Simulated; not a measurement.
# Pb3U, r2SCAN0: a self-consistent calculation at fixed positions

Program: an electronic-structure code (development build), plane waves with its own PAW datasets. The cell matches entry 1538056 of the Crystallography Open Database, at 1.000 times its volume per atom.

## Input

Lengths are in Å, energies in eV and positions fractional. Keys for the starting density, mixing and convergence are left out.

```yaml
crystal:
  lattice:
    - [4.78367638, 0.0, 0.0]
    - [0.0, 4.78367638, 0.0]
    - [0.0, 0.0, 4.78367638]
  atoms:
    - { symbol: Pb, position: [0.0, 0.5, 0.5] }
    - { symbol: Pb, position: [0.5, 0.0, 0.5] }
    - { symbol: Pb, position: [0.5, 0.5, 0.0] }
    - { symbol: U, position: [0.0, 0.0, 0.0], spin: 2.0 }
kpoints:
  mp_grid: { grid: [4, 4, 4], shift: [0, 0, 0] }
magnetization:
  spin_polarized: true
scf:
  occupations: { method: fermi_dirac, width: 0.0577 }
hamiltonian:
  pseudopotentials: { kind: paw }
  xc: r2scan0
basis:
  ecutwfc: 500
```

## Result

- Free energy: -49849.5435 eV per cell, -12462.3859 eV per atom (its zero depends on the PAW datasets)
- Energy extrapolated to zero smearing: -49849.5423 eV per cell
- Valence electrons: 56
- k-points at the start of the run: 10
- Spin: collinear
- Total spin moment of the cell: about 2.7 μB

Electrons near each atom are the smooth valence density's integral over a sphere (radii in Å: Pb 1.40, U 1.40). The spheres may overlap, only waves up to 11 Å⁻¹ are summed, and the values aren't ionic charges. The spin moments are the program's own, from other spheres that don't overlap.

| Atom | Electrons | Spin moment, μB |
|---|---|---|
| Pb 1 | 12.12 | -0.05 |
| Pb 2 | 12.12 | -0.05 |
| Pb 3 | 12.12 | -0.05 |
| U 4 | 10.88 | 2.78 |

Long-wave Fourier components of the smooth valence density, as the integral over the cell of the density times exp(-iG·r), in electrons:

| h k l | d, Å | Re | Im |
|---|---|---|---|
| 0 0 1 | 4.784 | -1.29 | 0.00 |
| 0 1 0 | 4.784 | -1.29 | 0.00 |
| 1 0 0 | 4.784 | -1.29 | 0.00 |
| 0 1 1 | 3.383 | -1.94 | 0.00 |
| 0 1 -1 | 3.383 | -1.94 | 0.00 |
| 1 0 1 | 3.383 | -1.94 | 0.00 |
| 1 0 -1 | 3.383 | -1.94 | 0.00 |
| 1 1 0 | 3.383 | -1.94 | 0.00 |
| 1 -1 0 | 3.383 | -1.94 | 0.00 |
| 1 1 1 | 2.762 | 25.3 | 0.00 |
| 1 1 -1 | 2.762 | 25.3 | 0.00 |
| 1 -1 1 | 2.762 | 25.3 | 0.00 |
| 1 -1 -1 | 2.762 | 25.3 | 0.00 |
| 0 0 2 | 2.392 | 20.5 | 0.00 |

This state isn't known to be the ground state. An open f shell has many self-consistent states, and a run often ends in a higher one.
